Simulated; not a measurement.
# As2Fe4, a composed functional: a self-consistent calculation at fixed positions

Program: an electronic-structure code (development build), plane waves with its own PAW datasets. The cell is a known structure type with other elements put in, at an estimated volume. It was generated, and needn't be a real material.

## Input

Lengths are in Å, energies in eV and positions fractional. Keys for the starting density, mixing and convergence are left out.

```yaml
crystal:
  lattice:
    - [0.0, 3.565312, 3.565312]
    - [3.565312, 0.0, 3.565312]
    - [3.565312, 3.565312, 0.0]
  atoms:
    - { symbol: As, position: [0.0, 0.0, 0.0] }
    - { symbol: As, position: [0.25, 0.25, 0.25] }
    - { symbol: Fe, position: [0.625, 0.625, 0.625] }
    - { symbol: Fe, position: [0.125, 0.625, 0.625] }
    - { symbol: Fe, position: [0.625, 0.625, 0.125] }
    - { symbol: Fe, position: [0.625, 0.125, 0.625] }
kpoints:
  mp_grid: { grid: [3, 3, 3], shift: [0, 0, 0] }
magnetization:
  spin_polarized: false
scf:
  occupations: { method: fermi_dirac, width: 0.104 }
hamiltonian:
  pseudopotentials: { kind: paw }
  xc: { preset: r2scan0, exx: 0.218 }
basis:
  ecutwfc: 500
```

## Result

The hybrid ran on the mesh above. Its free energy and density were then corrected to a 5×5×5 mesh, by adding the change that an r2SCAN run showed between the two meshes.

- Free energy: -27651.1629 eV per cell, -4608.5272 eV per atom (its zero depends on the PAW datasets)
- Valence electrons: 94
- k-points at the start of the run: 4
- Spin: not polarised

Electrons near each atom are the smooth valence density's integral over a sphere (radii in Å: As 1.40, Fe 1.40). The spheres may overlap, only waves up to 11 Å⁻¹ are summed, and the values aren't ionic charges.

| Atom | Electrons |
|---|---|
| As 1 | 13.81 |
| As 2 | 13.81 |
| Fe 3 | 15.64 |
| Fe 4 | 15.64 |
| Fe 5 | 15.64 |
| Fe 6 | 15.64 |

Long-wave Fourier components of the smooth valence density, as its integral over the cell times exp(-iG·r), in electrons:

| h k l | d, Å | Re | Im |
|---|---|---|---|
| 0 0 1 | 4.117 | -6.90 | 6.90 |
| 0 1 0 | 4.117 | -6.90 | 6.90 |
| 1 0 0 | 4.117 | -6.90 | 6.90 |
| 1 1 1 | 4.117 | -6.90 | -6.90 |
| 0 1 -1 | 2.521 | 17.7 | 0.00 |
| 1 0 -1 | 2.521 | 17.7 | 0.00 |
| 1 1 2 | 2.521 | 17.7 | 0.00 |
| 1 2 1 | 2.521 | 17.7 | 0.00 |
| 1 -1 0 | 2.521 | 17.7 | 0.00 |
| 2 1 1 | 2.521 | 17.7 | 0.00 |
| 0 1 2 | 2.150 | 20.3 | 20.3 |
| 0 2 1 | 2.150 | 20.3 | 20.3 |
| 1 0 2 | 2.150 | 20.3 | 20.3 |
| 1 1 -1 | 2.150 | 20.3 | -20.3 |

This state isn't known to be the ground state.
